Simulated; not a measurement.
# CrLiK2F6, PBE: a self-consistent calculation at fixed positions

Program: an electronic-structure code (development build), plane waves with its own PAW datasets. The cell is a known structure type with other elements put in, at an estimated volume. It was generated, and needn't be a real material.

## Input

Lengths are in Å, energies in eV and positions fractional. Keys for the starting density, mixing and convergence are left out.

```yaml
crystal:
  lattice:
    - [0.0, 3.98826003, 3.98826003]
    - [3.98826003, 0.0, 3.98826003]
    - [3.98826003, 3.98826003, 0.0]
  atoms:
    - { symbol: Cr, position: [0.0, 0.0, 0.0], spin: 3.0 }
    - { symbol: Li, position: [0.5, 0.5, 0.5] }
    - { symbol: K, position: [0.25, 0.25, 0.25] }
    - { symbol: K, position: [0.75, 0.75, 0.75] }
    - { symbol: F, position: [0.757004305, 0.242995695, 0.242995695] }
    - { symbol: F, position: [0.242995695, 0.757004305, 0.757004305] }
    - { symbol: F, position: [0.242995695, 0.757004305, 0.242995695] }
    - { symbol: F, position: [0.757004305, 0.242995695, 0.757004305] }
    - { symbol: F, position: [0.242995695, 0.242995695, 0.757004305] }
    - { symbol: F, position: [0.757004305, 0.757004305, 0.242995695] }
kpoints:
  mp_grid: { grid: [4, 4, 4], shift: [0.0, 0.0, 0.0] }
magnetization:
  spin_polarized: true
scf:
  occupations: { method: fermi_dirac }
hamiltonian:
  pseudopotentials: { kind: paw }
  xc: pbe
basis:
  ecutwfc: 420
```

## Result

- Free energy: -11520.1250 eV per cell, -1152.0125 eV per atom (its zero depends on the PAW datasets)
- Energy extrapolated to zero smearing: -11520.1250 eV per cell
- Valence electrons: 77
- k-points at the start of the run: 8
- Spin: collinear
- Total spin moment of the cell: about 3.0 μB

Electrons near each atom are the smooth valence density's integral over a sphere (radii in Å: Cr 1.40, Li 1.40, K 1.40, F 0.96). The spheres may overlap, only waves up to 11 Å⁻¹ are summed, and the values aren't ionic charges. The spin moments are the program's own, from other spheres that don't overlap.

| Atom | Electrons | Spin moment, μB |
|---|---|---|
| Cr 1 | 14.11 | 2.37 |
| Li 2 | 3.27 | 0.00 |
| K 3 | 7.86 | 0.00 |
| K 4 | 7.86 | 0.00 |
| F 5 | 6.73 | 0.02 |
| F 6 | 6.73 | 0.02 |
| F 7 | 6.73 | 0.02 |
| F 8 | 6.73 | 0.02 |
| F 9 | 6.73 | 0.02 |
| F 10 | 6.73 | 0.02 |

Long-wave Fourier components of the smooth valence density, as its integral over the cell times exp(-iG·r), in electrons:

| h k l | d, Å | Re | Im |
|---|---|---|---|
| 0 0 1 | 4.605 | 10.7 | 0.00 |
| 0 1 0 | 4.605 | 10.7 | 0.00 |
| 1 0 0 | 4.605 | 10.7 | 0.00 |
| 1 1 1 | 4.605 | 10.7 | 0.00 |
| 0 1 1 | 3.988 | 12.7 | 0.00 |
| 1 0 1 | 3.988 | 12.7 | 0.00 |
| 1 1 0 | 3.988 | 12.7 | 0.00 |
| 0 1 -1 | 2.820 | 9.61 | 0.00 |
| 1 0 -1 | 2.820 | 9.61 | 0.00 |
| 1 1 2 | 2.820 | 9.61 | 0.00 |
| 1 2 1 | 2.820 | 9.61 | 0.00 |
| 1 -1 0 | 2.820 | 9.61 | 0.00 |
| 2 1 1 | 2.820 | 9.61 | 0.00 |
| 0 1 2 | 2.405 | 5.83 | 0.00 |

This state isn't known to be the ground state.
